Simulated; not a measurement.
# C4Zn2N4, HSE06: a self-consistent calculation at fixed positions

Program: an electronic-structure code (development build), plane waves with its own PAW datasets. The cell is strained, with displaced atoms. It was generated, and needn't be a real material.

## Input

Lengths are in Å, energies in eV and positions fractional. Keys for the starting density, mixing and convergence are left out.

```yaml
crystal:
  lattice:
    - [6.231958, -0.103202, -0.024164]
    - [-0.103202, 6.102921, 0.025792]
    - [-0.024164, 0.025792, 5.877508]
  atoms:
    - { symbol: C, position: [0.163666, 0.197197, 0.177635] }
    - { symbol: C, position: [0.191178, 0.817789, 0.837702] }
    - { symbol: C, position: [0.815456, 0.814927, 0.222698] }
    - { symbol: C, position: [0.819288, 0.175763, 0.803846] }
    - { symbol: Zn, position: [0.00166, 0.986564, 0.976181] }
    - { symbol: Zn, position: [0.497543, 0.508228, 0.520096] }
    - { symbol: "N", position: [0.310021, 0.296392, 0.318041] }
    - { symbol: "N", position: [0.278875, 0.707971, 0.712881] }
    - { symbol: "N", position: [0.685346, 0.686078, 0.286783] }
    - { symbol: "N", position: [0.682189, 0.307115, 0.73636] }
kpoints:
  mp_grid: { grid: [2, 2, 2], shift: [0, 0, 0] }
magnetization:
  spin_polarized: false
scf:
  occupations: { method: fermi_dirac }
hamiltonian:
  pseudopotentials: { kind: paw }
  xc: hse06
basis:
  ecutwfc: 420
```

## Result

The hybrid ran on the mesh above. Its free energy and density were then corrected to a 3×3×3 mesh, by adding the change that a PBE run showed between the two meshes.

- Free energy: -9171.7370 eV per cell, -917.1737 eV per atom (its zero depends on the PAW datasets)
- Valence electrons: 60
- k-points at the start of the run: 8
- Spin: not polarised

Electrons near each atom are the smooth valence density's integral over a sphere (radii in Å: C 1.06, Zn 1.40, N 1.02). The spheres may overlap, only waves up to 11 Å⁻¹ are summed, and the values aren't ionic charges.

| Atom | Electrons |
|---|---|
| C 1 | 3.88 |
| C 2 | 4.75 |
| C 3 | 4.49 |
| C 4 | 4.26 |
| Zn 5 | 12.18 |
| Zn 6 | 11.12 |
| N 7 | 4.91 |
| N 8 | 5.34 |
| N 9 | 5.31 |
| N 10 | 5.11 |

Long-wave Fourier components of the smooth valence density, as the integral over the cell of the density times exp(-iG·r), in electrons:

| h k l | d, Å | Re | Im |
|---|---|---|---|
| 1 0 0 | 6.229 | -0.22 | -0.57 |
| 0 1 0 | 6.100 | -0.33 | 1.36 |
| 0 0 1 | 5.877 | 0.75 | 2.92 |
| 1 -1 0 | 4.433 | 23.2 | -1.00 |
| 1 0 -1 | 4.292 | 21.7 | -0.17 |
| 1 1 0 | 4.287 | 23.6 | 0.41 |
| 1 0 1 | 4.258 | 23.1 | 0.57 |
| 0 1 1 | 4.250 | 22.4 | 0.98 |
| 0 1 -1 | 4.215 | 21.8 | -0.39 |
| 1 -1 -1 | 3.559 | -2.22 | 17.1 |
| 1 -1 1 | 3.519 | -0.20 | -20.0 |
| 1 1 1 | 3.465 | 0.99 | 22.7 |
| 1 1 -1 | 3.463 | 2.93 | -22.8 |
| 2 0 0 | 3.115 | 1.05 | -1.59 |

This state isn't known to be the ground state.
